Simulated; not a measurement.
# Sn8O15, r2SCAN: a self-consistent calculation at fixed positions

Program: an electronic-structure code (development build), plane waves with its own PAW datasets. The cell is a crystal's, with a point defect. It was generated, and needn't be a real material.

## Input

Lengths are in Å, energies in eV and positions fractional. Keys for the starting density, mixing and convergence are left out.

```yaml
crystal:
  lattice:
    - [4.73161535, 4.73161535, 0.0]
    - [-4.73161535, 4.73161535, 0.0]
    - [0.0, 0.0, 6.24573226]
  atoms:
    - { symbol: Sn, position: [0.0, 0.00024516, 0.000312704], spin: 0.3333 }
    - { symbol: Sn, position: [0.0, 0.00024516, 0.499687296], spin: 0.3333 }
    - { symbol: Sn, position: [0.5, 0.5, 0.0] }
    - { symbol: Sn, position: [0.5, 0.5, 0.5] }
    - { symbol: Sn, position: [0.5, 0.0, 0.25] }
    - { symbol: Sn, position: [0.5, 0.0, 0.75] }
    - { symbol: Sn, position: [0.0, 0.5, 0.25] }
    - { symbol: Sn, position: [0.0, 0.499618827, 0.75], spin: 0.3333 }
    - { symbol: O, position: [0.304, 0.0, 0.0] }
    - { symbol: O, position: [0.304, 0.0, 0.5] }
    - { symbol: O, position: [0.804, 0.5, 0.0] }
    - { symbol: O, position: [0.804, 0.5, 0.5] }
    - { symbol: O, position: [0.696, 0.0, 0.0] }
    - { symbol: O, position: [0.696, 0.0, 0.5] }
    - { symbol: O, position: [0.196, 0.5, 0.0] }
    - { symbol: O, position: [0.196, 0.5, 0.5] }
    - { symbol: O, position: [0.5, 0.696, 0.25] }
    - { symbol: O, position: [0.5, 0.696, 0.75] }
    - { symbol: O, position: [0.0, 0.196, 0.25] }
    - { symbol: O, position: [0.0, 0.196, 0.75] }
    - { symbol: O, position: [0.5, 0.304, 0.25] }
    - { symbol: O, position: [0.5, 0.304, 0.75] }
    - { symbol: O, position: [0.0, 0.804, 0.25] }
kpoints:
  mp_grid: { grid: [3, 3, 3], shift: [0.5, 0.5, 0.0] }
magnetization:
  spin_polarized: true
scf:
  occupations: { method: gaussian, width: 0.0989 }
hamiltonian:
  pseudopotentials: { kind: paw }
  xc: r2scan
basis:
  ecutwfc: 500
total_charge: 1
```

## Result

- Free energy: -56849.4727 eV per cell, -2471.7162 eV per atom (its zero depends on the PAW datasets)
- Energy extrapolated to zero smearing: -56849.4696 eV per cell
- Valence electrons: 201
- k-points at the start of the run: 8
- Spin: collinear

Electrons near each atom are the smooth valence density's integral over a sphere (radii in Å: Sn 1.40, O 0.95). The spheres may overlap, only waves up to 11 Å⁻¹ are summed, and the values aren't ionic charges. The spin moments are the program's own, from other spheres that don't overlap.

| Atom | Electrons | Spin moment, μB |
|---|---|---|
| Sn 1 | 12.62 | -0.02 |
| Sn 2 | 12.62 | -0.02 |
| Sn 3 | 12.78 | 0.00 |
| Sn 4 | 12.78 | 0.00 |
| Sn 5 | 12.77 | 0.00 |
| Sn 6 | 12.78 | 0.00 |
| Sn 7 | 12.78 | 0.00 |
| Sn 8 | 12.61 | -0.01 |
| O 9 | 5.82 | -0.03 |
| O 10 | 5.82 | -0.03 |
| O 11 | 5.81 | -0.03 |
| O 12 | 5.81 | -0.03 |
| O 13 | 5.82 | -0.03 |
| O 14 | 5.82 | -0.03 |
| O 15 | 5.81 | -0.03 |
| O 16 | 5.81 | -0.03 |
| O 17 | 5.83 | 0.00 |
| O 18 | 5.83 | 0.00 |
| O 19 | 5.83 | 0.00 |
| O 20 | 5.81 | -0.06 |
| O 21 | 5.83 | -0.01 |
| O 22 | 5.83 | 0.00 |
| O 23 | 5.81 | -0.03 |

Long-wave Fourier components of the smooth valence density, as its integral over the cell times exp(-iG·r), in electrons:

| h k l | d, Å | Re | Im |
|---|---|---|---|
| 1 0 0 | 6.691 | -5.84 | 0.00 |
| 0 1 0 | 6.691 | -1.92 | -5.51 |
| 0 0 1 | 6.246 | 0.00 | -5.79 |
| 1 -1 0 | 4.732 | -1.78 | 5.22 |
| 1 1 0 | 4.732 | -1.78 | -5.22 |
| 0 1 1 | 4.566 | 5.15 | -1.83 |
| 0 1 -1 | 4.566 | -5.15 | 1.83 |
| 1 0 1 | 4.566 | 0.00 | -5.49 |
| 1 0 -1 | 4.566 | 0.00 | 5.49 |
| 1 -1 1 | 3.772 | -4.80 | -1.72 |
| 1 -1 -1 | 3.772 | 4.80 | 1.72 |
| 1 1 1 | 3.772 | 4.80 | -1.72 |
| 1 1 -1 | 3.772 | -4.80 | 1.72 |
| 2 0 0 | 3.346 | 73.1 | 0.00 |

This state isn't known to be the ground state.
